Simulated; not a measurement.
# DyO6Ba2Re, a composed functional: a self-consistent calculation at fixed positions

Program: an electronic-structure code (development build), plane waves with its own PAW datasets. The cell is a known structure type with other elements put in, then strained and with its atoms displaced. It was generated, and needn't be a real material.

## Input

Lengths are in Å, energies in eV and positions fractional. Keys for the starting density, mixing and convergence are left out.

```yaml
crystal:
  lattice:
    - [0.002783, 4.277523, 4.161876]
    - [4.231201, 0.017718, 4.146941]
    - [4.265, 4.296387, -0.016081]
  atoms:
    - { symbol: Dy, position: [0.497574, 0.511928, 0.488696] }
    - { symbol: O, position: [0.748457, 0.240731, 0.252071] }
    - { symbol: O, position: [0.246606, 0.75637, 0.249319] }
    - { symbol: O, position: [0.253303, 0.762784, 0.736174] }
    - { symbol: O, position: [0.751757, 0.245323, 0.746992] }
    - { symbol: O, position: [0.260862, 0.242042, 0.741275] }
    - { symbol: O, position: [0.759927, 0.75246, 0.23989] }
    - { symbol: Ba, position: [0.251984, 0.256011, 0.2352] }
    - { symbol: Ba, position: [0.758297, 0.748551, 0.742177] }
    - { symbol: Re, position: [0.994145, 0.009536, 0.992214] }
kpoints:
  mp_grid: { grid: [4, 4, 4], shift: [0.5, 0.0, 0.5] }
magnetization:
  spin_polarized: false
scf:
  occupations: { method: fermi_dirac }
  lower_state_search: "off"
hamiltonian:
  pseudopotentials: { kind: paw }
  xc: { exchange: { b88: 0.42, slater: 0.58 }, correlation: pbe }
basis:
  ecutwfc: 420
```

## Result

- Free energy: -36123.6687 eV per cell, -3612.3669 eV per atom (its zero depends on the PAW datasets)
- Energy extrapolated to zero smearing: -36123.3118 eV per cell
- Valence electrons: 91
- k-points at the start of the run: 32
- Spin: not polarised

Electrons near each atom are the smooth valence density's integral over a sphere (radii in Å: Dy 1.40, O 0.95, Ba 1.40, Re 1.40). The spheres may overlap, only waves up to 11 Å⁻¹ are summed, and the values aren't ionic charges.

| Atom | Electrons |
|---|---|
| Dy 1 | 18.54 |
| O 2 | 5.60 |
| O 3 | 5.60 |
| O 4 | 5.60 |
| O 5 | 5.59 |
| O 6 | 5.61 |
| O 7 | 5.63 |
| Ba 8 | 7.33 |
| Ba 9 | 7.33 |
| Re 10 | 13.60 |

Long-wave Fourier components of the smooth valence density, as its integral over the cell times exp(-iG·r), in electrons:

| h k l | d, Å | Re | Im |
|---|---|---|---|
| 0 0 1 | 4.909 | -5.12 | -0.59 |
| 1 1 1 | 4.883 | -4.71 | 0.10 |
| 1 0 0 | 4.880 | -4.62 | 0.14 |
| 0 1 0 | 4.857 | -3.62 | 0.55 |
| 1 0 1 | 4.278 | 25.4 | 1.90 |
| 0 1 1 | 4.247 | 25.4 | -0.22 |
| 1 1 0 | 4.162 | 25.3 | -0.32 |
| 1 1 2 | 3.027 | 18.6 | 2.22 |
| 1 -1 0 | 3.001 | 18.4 | 0.91 |
| 0 1 -1 | 2.984 | 18.1 | -3.18 |
| 1 0 -1 | 2.984 | 18.4 | -0.06 |
| 2 1 1 | 2.983 | 18.4 | 1.25 |
| 1 2 1 | 2.962 | 18.2 | -1.29 |
| 1 0 2 | 2.579 | -5.29 | -0.91 |

This state isn't known to be the ground state.
